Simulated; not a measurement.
# F6AuO2, a composed functional: a self-consistent calculation at fixed positions

Program: an electronic-structure code (development build), plane waves with its own PAW datasets. The cell is strained, with displaced atoms. It was generated, and needn't be a real material.

## Input

Lengths are in Å, energies in eV and positions fractional. Keys for the starting density, mixing and convergence are left out.

```yaml
crystal:
  lattice:
    - [4.985528, -0.05705, 0.025336]
    - [-1.109319, 4.920616, 0.044481]
    - [-0.018965, -0.975631, 5.019705]
  atoms:
    - { symbol: F, position: [0.304419, 0.951821, 0.201273] }
    - { symbol: F, position: [0.689668, 0.051948, 0.792958] }
    - { symbol: Au, position: [0.997569, 0.990855, 0.003957] }
    - { symbol: F, position: [0.235846, 0.317717, 0.903677] }
    - { symbol: F, position: [0.768316, 0.678512, 0.092251] }
    - { symbol: O, position: [0.465394, 0.579027, 0.44615] }
    - { symbol: O, position: [0.54894, 0.434581, 0.550981] }
    - { symbol: F, position: [0.088745, 0.761679, 0.685977] }
    - { symbol: F, position: [0.918843, 0.236321, 0.32823] }
kpoints:
  mp_grid: { grid: [2, 2, 2], shift: [0, 0, 0] }
magnetization:
  spin_polarized: false
scf:
  occupations: { method: fermi_dirac }
hamiltonian:
  pseudopotentials: { kind: paw }
  xc: { exchange: pbesol, correlation: pbesol, exx: { coeff: 0.271 } }
basis:
  ecutwfc: 420
```

## Result

The hybrid ran on the mesh above. Its free energy and density were then corrected to a 4×4×4 mesh, by adding the change that a PBEsol run showed between the two meshes.

- Free energy: -18973.7202 eV per cell, -2108.1911 eV per atom (its zero depends on the PAW datasets)
- Valence electrons: 73
- k-points at the start of the run: 8
- Spin: not polarised

Electrons near each atom are the smooth valence density's integral over a sphere (radii in Å: F 0.96, Au 1.40, O 0.95). The spheres may overlap, only waves up to 11 Å⁻¹ are summed, and the values aren't ionic charges.

| Atom | Electrons |
|---|---|
| F 1 | 6.69 |
| F 2 | 6.64 |
| Au 3 | 18.53 |
| F 4 | 6.67 |
| F 5 | 6.73 |
| O 6 | 5.98 |
| O 7 | 5.98 |
| F 8 | 6.66 |
| F 9 | 6.64 |

Long-wave Fourier components of the smooth valence density, as its integral over the cell times exp(-iG·r), in electrons:

| h k l | d, Å | Re | Im |
|---|---|---|---|
| 0 0 1 | 5.029 | 14.5 | 0.02 |
| 1 0 0 | 4.847 | 13.2 | 0.29 |
| 0 1 0 | 4.827 | 13.8 | 1.00 |
| 1 -1 0 | 3.908 | 17.9 | -0.89 |
| 0 1 -1 | 3.847 | 19.5 | 1.29 |
| 1 0 -1 | 3.560 | 15.8 | -0.03 |
| 1 0 1 | 3.424 | 16.4 | -0.89 |
| 1 -1 1 | 3.274 | 13.4 | -2.25 |
| 0 1 1 | 3.205 | 17.8 | 0.60 |
| 1 1 0 | 3.079 | 14.9 | 0.03 |
| 1 -1 -1 | 2.927 | 13.7 | -0.53 |
| 1 1 -1 | 2.807 | 12.5 | 1.83 |
| 0 0 2 | 2.515 | 4.57 | -0.03 |
| 1 1 1 | 2.476 | -25.5 | 1.24 |

This state isn't known to be the ground state.
